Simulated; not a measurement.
# S8Tl6Sb2, PBE: a self-consistent calculation at fixed positions

Program: an electronic-structure code (development build), plane waves with its own PAW datasets. The cell is strained, with displaced atoms. It was generated, and needn't be a real material.

## Input

Lengths are in Å, energies in eV and positions fractional. Keys for the starting density, mixing and convergence are left out.

```yaml
crystal:
  lattice:
    - [6.156459, 0.248956, -0.119344]
    - [-1.256045, 5.937339, -0.042095]
    - [-1.960561, -1.551713, 10.985482]
  atoms:
    - { symbol: S, position: [0.498855, 0.993245, 0.017116] }
    - { symbol: Tl, position: [0.018051, 0.966979, 0.498531] }
    - { symbol: Sb, position: [0.842683, 0.282176, 0.724325] }
    - { symbol: S, position: [0.994114, 0.409185, 0.569359] }
    - { symbol: Tl, position: [0.590156, 0.522339, 0.996025] }
    - { symbol: Tl, position: [0.440696, 0.526116, 0.487163] }
    - { symbol: S, position: [0.106306, 0.206068, 0.247256] }
    - { symbol: S, position: [0.83192, 0.929814, 0.744426] }
    - { symbol: Tl, position: [0.020291, 0.001298, 0.99213] }
    - { symbol: Sb, position: [0.726334, 0.271889, 0.263429] }
    - { symbol: S, position: [0.551863, 0.098491, 0.419532] }
    - { symbol: S, position: [0.040293, 0.44563, 0.92826] }
    - { symbol: S, position: [0.695263, 0.569025, 0.227975] }
    - { symbol: Tl, position: [0.220288, 0.655051, 0.182244] }
    - { symbol: S, position: [0.467436, 0.326902, 0.737928] }
    - { symbol: Tl, position: [0.355927, 0.82988, 0.801828] }
kpoints:
  mp_grid: { grid: [3, 3, 2], shift: [0.0, 0.5, 0.5] }
magnetization:
  spin_polarized: false
scf:
  occupations: { method: fermi_dirac }
  lower_state_search: "off"
hamiltonian:
  pseudopotentials: { kind: paw }
  xc: pbe
basis:
  ecutwfc: 420
```

## Result

- Free energy: -88848.4106 eV per cell, -5553.0257 eV per atom (its zero depends on the PAW datasets)
- Energy extrapolated to zero smearing: -88848.3742 eV per cell
- Valence electrons: 156
- k-points at the start of the run: 9
- Spin: not polarised

Electrons near each atom are the smooth valence density's integral over a sphere (radii in Å: S 1.32, Tl 1.40, Sb 1.40). The spheres may overlap, only waves up to 11 Å⁻¹ are summed, and the values aren't ionic charges.

| Atom | Electrons |
|---|---|
| S 1 | 5.26 |
| Tl 2 | 11.19 |
| Sb 3 | 13.48 |
| S 4 | 5.37 |
| Tl 5 | 11.30 |
| Tl 6 | 11.18 |
| S 7 | 5.23 |
| S 8 | 5.49 |
| Tl 9 | 11.27 |
| Sb 10 | 13.63 |
| S 11 | 5.21 |
| S 12 | 5.32 |
| S 13 | 5.93 |
| Tl 14 | 11.20 |
| S 15 | 5.26 |
| Tl 16 | 11.27 |

Long-wave Fourier components of the smooth valence density, as the integral over the cell of the density times exp(-iG·r), in electrons:

| h k l | d, Å | Re | Im |
|---|---|---|---|
| 0 0 1 | 10.928 | 6.47 | 1.71 |
| 1 0 0 | 5.927 | 2.55 | 8.56 |
| 0 1 0 | 5.922 | -5.75 | -12.9 |
| 1 0 -1 | 5.770 | -1.71 | -6.25 |
| 0 1 -1 | 5.551 | 1.23 | 1.61 |
| 0 0 2 | 5.464 | -2.85 | 0.67 |
| 0 1 1 | 4.919 | -0.60 | 19.2 |
| 1 0 1 | 4.787 | -2.43 | 1.38 |
| 1 -1 0 | 4.663 | -7.25 | 5.30 |
| 1 0 -2 | 4.547 | 0.45 | -2.68 |
| 1 -1 -1 | 4.385 | 3.52 | -2.65 |
| 0 1 -2 | 4.338 | 5.12 | 6.34 |
| 1 -1 1 | 4.198 | -10.1 | -5.25 |
| 1 1 -1 | 3.919 | -11.8 | -6.38 |

This state isn't known to be the ground state.
